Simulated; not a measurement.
# Rh4Sr2, a composed functional: a self-consistent calculation at fixed positions

Program: an electronic-structure code (development build), plane waves with its own PAW datasets. The cell matches entry 1523824 of the Crystallography Open Database, at 1.004 times its volume per atom.

## Input

Lengths are in Å, energies in eV and positions fractional. Keys for the starting density, mixing and convergence are left out.

```yaml
crystal:
  lattice:
    - [0.0, 3.852299, 3.852299]
    - [3.852299, 0.0, 3.852299]
    - [3.852299, 3.852299, 0.0]
  atoms:
    - { symbol: Rh, position: [0.625, 0.625, 0.625] }
    - { symbol: Rh, position: [0.125, 0.625, 0.625] }
    - { symbol: Rh, position: [0.625, 0.625, 0.125] }
    - { symbol: Rh, position: [0.625, 0.125, 0.625] }
    - { symbol: Sr, position: [0.0, 0.0, 0.0] }
    - { symbol: Sr, position: [0.25, 0.25, 0.25] }
kpoints:
  mp_grid: { grid: [4, 4, 4], shift: [0.0, 0.0, 0.0] }
magnetization:
  spin_polarized: false
scf:
  occupations: { method: fermi_dirac, width: 0.0489 }
  lower_state_search: "off"
hamiltonian:
  pseudopotentials: { kind: paw }
  xc: { exchange: { rpw86: 0.89, pbe: 0.11 }, correlation: pbe }
basis:
  ecutwfc: 420
```

## Result

- Free energy: -32924.4181 eV per cell, -5487.4030 eV per atom (its zero depends on the PAW datasets)
- Energy extrapolated to zero smearing: -32924.3921 eV per cell
- Valence electrons: 88
- k-points at the start of the run: 8
- Spin: not polarised

Electrons near each atom are the smooth valence density's integral over a sphere (radii in Å: Rh 1.40, Sr 1.40). The spheres may overlap, only waves up to 11 Å⁻¹ are summed, and the values aren't ionic charges.

| Atom | Electrons |
|---|---|
| Rh 1 | 16.26 |
| Rh 2 | 16.26 |
| Rh 3 | 16.26 |
| Rh 4 | 16.26 |
| Sr 5 | 8.21 |
| Sr 6 | 8.21 |

Long-wave Fourier components of the smooth valence density, as its integral over the cell times exp(-iG·r), in electrons:

| h k l | d, Å | Re | Im |
|---|---|---|---|
| 0 0 1 | 4.448 | -12.6 | 12.6 |
| 0 1 0 | 4.448 | -12.6 | 12.6 |
| 1 0 0 | 4.448 | -12.6 | 12.6 |
| 1 1 1 | 4.448 | -12.6 | -12.6 |
| 0 1 -1 | 2.724 | 7.99 | 0.00 |
| 1 0 -1 | 2.724 | 7.99 | 0.00 |
| 1 1 2 | 2.724 | 7.99 | 0.00 |
| 1 2 1 | 2.724 | 7.99 | 0.00 |
| 1 -1 0 | 2.724 | 7.99 | 0.00 |
| 2 1 1 | 2.724 | 7.99 | 0.00 |
| 0 1 2 | 2.323 | 14.9 | 14.9 |
| 0 2 1 | 2.323 | 14.9 | 14.9 |
| 1 0 2 | 2.323 | 14.9 | 14.9 |
| 1 2 2 | 2.323 | 14.9 | -14.9 |

This state isn't known to be the ground state.
